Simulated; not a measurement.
# Pd4Lu4Pb2, PBE: a self-consistent calculation at fixed positions

Program: an electronic-structure code (development build), plane waves with its own PAW datasets. The cell is a slab in vacuum. It was generated, and needn't be a real material.

## Input

Lengths are in Å, energies in eV and positions fractional. Keys for the starting density, mixing and convergence are left out.

```yaml
crystal:
  lattice:
    - [7.873067, 0.0, 0.0]
    - [-0.005134, 7.887802, 0.0]
    - [0.0, 0.0, 14.951689]
  atoms:
    - { symbol: Pd, position: [0.377708, 0.869224, 0.067279] }
    - { symbol: Pd, position: [0.147592, 0.357983, 0.079292] }
    - { symbol: Pd, position: [0.61472, 0.119975, 0.054785] }
    - { symbol: Pd, position: [0.858665, 0.607195, 0.059009] }
    - { symbol: Lu, position: [0.150969, 0.673981, 0.181574] }
    - { symbol: Lu, position: [0.329898, 0.175256, 0.195157] }
    - { symbol: Lu, position: [0.862901, 0.319182, 0.179007] }
    - { symbol: Lu, position: [0.649237, 0.824075, 0.165323] }
    - { symbol: Pb, position: [0.016869, 0.985985, 0.057895] }
    - { symbol: Pb, position: [0.516367, 0.486251, 0.06322] }
kpoints:
  mp_grid: { grid: [3, 3, 1], shift: [0.0, 0.5, 0.0] }
magnetization:
  spin_polarized: false
scf:
  occupations: { method: fermi_dirac }
  lower_state_search: "off"
hamiltonian:
  pseudopotentials: { kind: paw }
  xc: pbe
basis:
  ecutwfc: 420
```

## Result

- Free energy: -110631.5605 eV per cell, -11063.1560 eV per atom (its zero depends on the PAW datasets)
- Energy extrapolated to zero smearing: -110631.3984 eV per cell
- Valence electrons: 200
- k-points at the start of the run: 5
- Spin: not polarised

Electrons near each atom are the smooth valence density's integral over a sphere (radii in Å: Pd 1.40, Lu 1.40, Pb 1.40). The spheres may overlap, only waves up to 11 Å⁻¹ are summed, and the values aren't ionic charges.

| Atom | Electrons |
|---|---|
| Pd 1 | 17.24 |
| Pd 2 | 17.26 |
| Pd 3 | 17.14 |
| Pd 4 | 17.17 |
| Lu 5 | 22.69 |
| Lu 6 | 22.70 |
| Lu 7 | 22.72 |
| Lu 8 | 22.79 |
| Pb 9 | 11.96 |
| Pb 10 | 11.99 |

Long-wave Fourier components of the smooth valence density, as its integral over the cell times exp(-iG·r), in electrons:

| h k l | d, Å | Re | Im |
|---|---|---|---|
| 0 0 1 | 14.952 | 132 | -126 |
| 0 1 0 | 7.888 | 0.47 | -2.16 |
| 1 0 0 | 7.873 | -0.27 | -3.90 |
| 0 0 2 | 7.476 | 5.01 | -136 |
| 0 1 1 | 6.976 | -2.32 | 2.72 |
| 0 1 -1 | 6.976 | 3.91 | 0.69 |
| 1 0 1 | 6.966 | -9.43 | -0.23 |
| 1 0 -1 | 6.966 | 4.33 | 5.00 |
| 1 -1 0 | 5.574 | -25.7 | -0.23 |
| 1 1 0 | 5.571 | -34.0 | -6.64 |
| 0 1 2 | 5.426 | 4.01 | 6.98 |
| 0 1 -2 | 5.426 | 0.03 | 3.57 |
| 1 0 2 | 5.421 | -7.72 | 9.38 |
| 1 0 -2 | 5.421 | -5.25 | 11.0 |

This state isn't known to be the ground state.
